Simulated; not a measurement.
# N2P4S3, BLYP: a self-consistent calculation at fixed positions

Program: an electronic-structure code (development build), plane waves with its own PAW datasets. The cell is a known structure type with other elements put in, at an estimated volume. It was generated, and needn't be a real material.

## Input

Lengths are in Å, energies in eV and positions fractional. Keys for the starting density, mixing and convergence are left out.

```yaml
crystal:
  lattice:
    - [0.0, 3.602539, 0.0]
    - [6.063144, -1.801269, 0.0]
    - [0.148188, 1.801269, -7.178149]
  atoms:
    - { symbol: "N", position: [0.2874, 0.9347, 0.3599] }
    - { symbol: "N", position: [0.7126, 0.0653, 0.6401] }
    - { symbol: P, position: [0.2943, 0.73032, 0.14172] }
    - { symbol: P, position: [0.7057, 0.26968, 0.85828] }
    - { symbol: S, position: [0.389, 0.5587, 0.7807] }
    - { symbol: S, position: [0.611, 0.4413, 0.2193] }
    - { symbol: S, position: [0.0, 0.0, 0.0] }
    - { symbol: P, position: [0.10692, 0.86064, 0.6468] }
    - { symbol: P, position: [0.89308, 0.13936, 0.3532] }
kpoints:
  mp_grid: { grid: [5, 3, 3], shift: [0.5, 0.5, 0.0] }
magnetization:
  spin_polarized: false
scf:
  occupations: { method: fermi_dirac }
  lower_state_search: "off"
hamiltonian:
  pseudopotentials: { kind: paw }
  xc: blyp
basis:
  ecutwfc: 420
```

## Result

- Free energy: -6524.1646 eV per cell, -724.9072 eV per atom (its zero depends on the PAW datasets)
- Energy extrapolated to zero smearing: -6524.1400 eV per cell
- Valence electrons: 48
- k-points at the start of the run: 23
- Spin: not polarised

Electrons near each atom are the smooth valence density's integral over a sphere (radii in Å: N 1.02, P 1.39, S 1.32). The spheres may overlap, only waves up to 11 Å⁻¹ are summed, and the values aren't ionic charges.

| Atom | Electrons |
|---|---|
| N 1 | 4.70 |
| N 2 | 4.70 |
| P 3 | 4.20 |
| P 4 | 4.20 |
| S 5 | 5.17 |
| S 6 | 5.17 |
| S 7 | 5.25 |
| P 8 | 4.16 |
| P 9 | 4.16 |

Long-wave Fourier components of the smooth valence density, as its integral over the cell times exp(-iG·r), in electrons:

| h k l | d, Å | Re | Im |
|---|---|---|---|
| 0 0 1 | 7.178 | 1.47 | 0.00 |
| 0 1 0 | 6.062 | 7.85 | 0.00 |
| 0 1 1 | 4.679 | -4.50 | 0.00 |
| 0 1 -1 | 4.585 | -5.54 | 0.00 |
| 0 0 2 | 3.589 | -6.39 | 0.00 |
| 1 0 1 | 3.362 | -1.95 | 0.00 |
| 1 -1 0 | 3.362 | -1.95 | 0.00 |
| 1 0 0 | 3.353 | -1.34 | 0.00 |
| 1 -1 1 | 3.353 | -1.34 | 0.00 |
| 0 1 2 | 3.117 | 8.36 | 0.00 |
| 0 1 -2 | 3.061 | 3.19 | 0.00 |
| 0 2 0 | 3.031 | 7.33 | 0.00 |
| 0 2 1 | 2.813 | 2.58 | 0.00 |
| 1 0 2 | 2.808 | 8.26 | 0.00 |

This state isn't known to be the ground state.
